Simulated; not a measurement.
# Na6Tl6, a composed functional: a self-consistent calculation at fixed positions

Program: an electronic-structure code (development build), plane waves with its own PAW datasets. The cell is a slab in vacuum. It was generated, and needn't be a real material.

## Input

Lengths are in Å, energies in eV and positions fractional. Keys for the starting density, mixing and convergence are left out.

```yaml
crystal:
  lattice:
    - [5.200982, 0.0, 0.0]
    - [2.362288, -4.656246, 0.0]
    - [0.0, 0.0, 28.14171908]
  atoms:
    - { symbol: Na, position: [0.223293, 0.275134, 0.33001466] }
    - { symbol: Na, position: [0.625291, 0.580909, 0.47750801] }
    - { symbol: Na, position: [0.9633, 0.909402, 0.62193599] }
    - { symbol: Na, position: [0.929692, 0.912082, 0.30204267] }
    - { symbol: Na, position: [0.250402, 0.257889, 0.44096687] }
    - { symbol: Na, position: [0.59518, 0.569059, 0.59555011] }
    - { symbol: Tl, position: [0.598769, 0.598324, 0.37190519] }
    - { symbol: Tl, position: [0.911085, 0.909523, 0.5169032] }
    - { symbol: Tl, position: [0.297698, 0.242839, 0.66031823] }
    - { symbol: Tl, position: [0.951403, 0.896957, 0.41133314] }
    - { symbol: Tl, position: [0.254992, 0.231649, 0.55686375] }
    - { symbol: Tl, position: [0.628532, 0.560259, 0.69795733] }
kpoints:
  mp_grid: { grid: [4, 4, 1], shift: [0.5, 0.0, 0.0] }
magnetization:
  spin_polarized: false
scf:
  occupations: { method: gaussian, width: 0.0638 }
  lower_state_search: "off"
hamiltonian:
  pseudopotentials: { kind: paw }
  xc: { exchange: { b88: 0.77, slater: 0.23 }, correlation: lda }
efield:
  axis: 3
  dipole_correction: true
basis:
  ecutwfc: 420
```

## Result

- Free energy: -77848.8588 eV per cell, -6487.4049 eV per atom (its zero depends on the PAW datasets)
- Energy extrapolated to zero smearing: -77848.8501 eV per cell
- Valence electrons: 132
- k-points at the start of the run: 8
- Spin: not polarised

Electrons near each atom are the smooth valence density's integral over a sphere (radii in Å: Na 1.40, Tl 1.40). The spheres may overlap, only waves up to 11 Å⁻¹ are summed, and the values aren't ionic charges.

| Atom | Electrons |
|---|---|
| Na 1 | 8.28 |
| Na 2 | 8.32 |
| Na 3 | 8.32 |
| Na 4 | 8.23 |
| Na 5 | 8.30 |
| Na 6 | 8.33 |
| Tl 7 | 11.35 |
| Tl 8 | 11.38 |
| Tl 9 | 11.36 |
| Tl 10 | 11.39 |
| Tl 11 | 11.38 |
| Tl 12 | 11.26 |

Long-wave Fourier components of the smooth valence density, as its integral over the cell times exp(-iG·r), in electrons:

| h k l | d, Å | Re | Im |
|---|---|---|---|
| 0 0 1 | 28.142 | -94.0 | 3.33 |
| 0 0 2 | 14.071 | 18.2 | -1.81 |
| 0 0 3 | 9.381 | 26.8 | -2.16 |
| 0 0 4 | 7.035 | -18.8 | 2.95 |
| 0 0 5 | 5.628 | -6.57 | -0.17 |
| 0 0 6 | 4.690 | 10.7 | -1.74 |
| 0 1 0 | 4.656 | -1.72 | 0.85 |
| 1 0 0 | 4.638 | 3.59 | 1.32 |
| 0 1 1 | 4.594 | 4.06 | -9.46 |
| 0 1 -1 | 4.594 | -6.31 | 7.73 |
| 1 0 1 | 4.577 | -3.62 | -12.5 |
| 1 0 -1 | 4.577 | -4.93 | 12.1 |
| 1 1 0 | 4.441 | -2.22 | -1.59 |
| 0 1 2 | 4.420 | -1.42 | 4.03 |

This state isn't known to be the ground state.
